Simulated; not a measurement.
# LaRbO2, r2SCAN: a self-consistent calculation at fixed positions

Program: an electronic-structure code (development build), plane waves with its own PAW datasets. The cell matches entry 1534328 of the Crystallography Open Database, at 0.976 times its volume per atom.

## Input

Lengths are in Å, energies in eV and positions fractional. Keys for the starting density, mixing and convergence are left out.

```yaml
crystal:
  lattice:
    - [1.85422404, 1.07054039, 6.49317619]
    - [-1.85422404, 1.07054039, 6.49317619]
    - [0.0, -2.14107086, 6.49317619]
  atoms:
    - { symbol: La, position: [0.5, 0.5, 0.5] }
    - { symbol: Rb, position: [0.0, 0.0, 0.0] }
    - { symbol: O, position: [0.22, 0.22, 0.22] }
    - { symbol: O, position: [0.78, 0.78, 0.78] }
kpoints:
  mp_grid: { grid: [6, 6, 6], shift: [0.0, 0.0, 0.0] }
magnetization:
  spin_polarized: false
scf:
  occupations: { method: fermi_dirac, width: 0.0218 }
  lower_state_search: "off"
hamiltonian:
  pseudopotentials: { kind: paw }
  xc: r2scan
basis:
  ecutwfc: 500
```

## Result

- Free energy: -10685.6655 eV per cell, -2671.4164 eV per atom (its zero depends on the PAW datasets)
- Energy extrapolated to zero smearing: -10685.6655 eV per cell
- Valence electrons: 32
- k-points at the start of the run: 32
- Spin: not polarised

Electrons near each atom are the smooth valence density's integral over a sphere (radii in Å: La 1.40, Rb 1.40, O 0.95). The spheres may overlap, only waves up to 11 Å⁻¹ are summed, and the values aren't ionic charges.

| Atom | Electrons |
|---|---|
| La 1 | 8.39 |
| Rb 2 | 7.49 |
| O 3 | 5.70 |
| O 4 | 5.70 |

Long-wave Fourier components of the smooth valence density, as its integral over the cell times exp(-iG·r), in electrons:

| h k l | d, Å | Re | Im |
|---|---|---|---|
| 1 1 1 | 6.493 | -7.57 | 0.00 |
| 2 2 2 | 3.247 | 4.97 | 0.00 |
| 0 0 1 | 3.169 | 1.84 | 0.00 |
| 0 1 0 | 3.169 | 1.84 | 0.00 |
| 1 0 0 | 3.169 | 1.84 | 0.00 |
| 1 1 0 | 3.050 | -0.26 | 0.00 |
| 0 1 1 | 3.050 | -0.26 | 0.00 |
| 1 0 1 | 3.050 | -0.26 | 0.00 |
| 1 1 2 | 2.681 | 13.2 | 0.00 |
| 1 2 1 | 2.681 | 13.2 | 0.00 |
| 2 1 1 | 2.681 | 13.2 | 0.00 |
| 1 2 2 | 2.478 | 6.61 | 0.00 |
| 2 1 2 | 2.478 | 6.61 | 0.00 |
| 2 2 1 | 2.478 | 6.61 | 0.00 |

This state isn't known to be the ground state.
